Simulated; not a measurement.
# CaCoC2S6, r2SCAN: a self-consistent calculation at fixed positions

Program: an electronic-structure code (development build), plane waves with its own PAW datasets. The cell is a known structure type with other elements put in, at an estimated volume. It was generated, and needn't be a real material.

## Input

Lengths are in Å, energies in eV and positions fractional. Keys for the starting density, mixing and convergence are left out.

```yaml
crystal:
  lattice:
    - [2.90052645, 5.02385828, 0.0]
    - [-2.90052645, 5.02385828, 0.0]
    - [0.0, -3.34923919, 6.44374102]
  atoms:
    - { symbol: Ca, position: [0.0, 0.0, 0.0] }
    - { symbol: Co, position: [0.5, 0.5, 0.5] }
    - { symbol: C, position: [0.24287, 0.24287, 0.72861] }
    - { symbol: C, position: [0.75713, 0.75713, 0.27139] }
    - { symbol: S, position: [0.49198, 0.96136, 0.73206] }
    - { symbol: S, position: [0.27872, 0.49198, 0.73206] }
    - { symbol: S, position: [0.96136, 0.27872, 0.73206] }
    - { symbol: S, position: [0.50802, 0.03864, 0.26794] }
    - { symbol: S, position: [0.72128, 0.50802, 0.26794] }
    - { symbol: S, position: [0.03864, 0.72128, 0.26794] }
kpoints:
  mp_grid: { grid: [4, 4, 3], shift: [0.0, 0.0, 0.5] }
magnetization:
  spin_polarized: false
scf:
  occupations: { method: fermi_dirac }
  lower_state_search: "off"
hamiltonian:
  pseudopotentials: { kind: paw }
  xc: r2scan
total_charge: 2
basis:
  ecutwfc: 500
```

## Result

- Free energy: -12902.2233 eV per cell, -1290.2223 eV per atom (its zero depends on the PAW datasets)
- Energy extrapolated to zero smearing: -12902.1279 eV per cell
- Valence electrons: 69
- k-points at the start of the run: 26
- Spin: not polarised

Electrons near each atom are the smooth valence density's integral over a sphere (radii in Å: Ca 1.40, Co 1.39, C 1.06, S 1.32). The spheres may overlap, only waves up to 11 Å⁻¹ are summed, and the values aren't ionic charges.

| Atom | Electrons |
|---|---|
| Ca 1 | 8.28 |
| Co 2 | 16.10 |
| C 3 | 5.00 |
| C 4 | 5.00 |
| S 5 | 5.78 |
| S 6 | 5.78 |
| S 7 | 5.78 |
| S 8 | 5.78 |
| S 9 | 5.78 |
| S 10 | 5.78 |

Long-wave Fourier components of the smooth valence density, as its integral over the cell times exp(-iG·r), in electrons:

| h k l | d, Å | Re | Im |
|---|---|---|---|
| 0 0 1 | 6.444 | -11.6 | 0.00 |
| 0 1 0 | 4.862 | -8.78 | 0.00 |
| 1 1 -1 | 4.862 | -8.78 | 0.00 |
| 1 0 0 | 4.862 | -8.78 | 0.00 |
| 0 1 -1 | 4.458 | 9.43 | 0.00 |
| 1 1 0 | 4.458 | 9.43 | 0.00 |
| 1 0 -1 | 4.458 | 9.43 | 0.00 |
| 0 1 1 | 3.483 | 29.7 | 0.00 |
| 1 0 1 | 3.483 | 29.7 | 0.00 |
| 1 1 -2 | 3.483 | 29.7 | 0.00 |
| 0 0 2 | 3.222 | -2.56 | 0.00 |
| 0 1 -2 | 3.064 | -4.00 | 0.00 |
| 1 0 -2 | 3.064 | -4.00 | 0.00 |
| 1 1 1 | 3.064 | -4.00 | 0.00 |

This state isn't known to be the ground state.
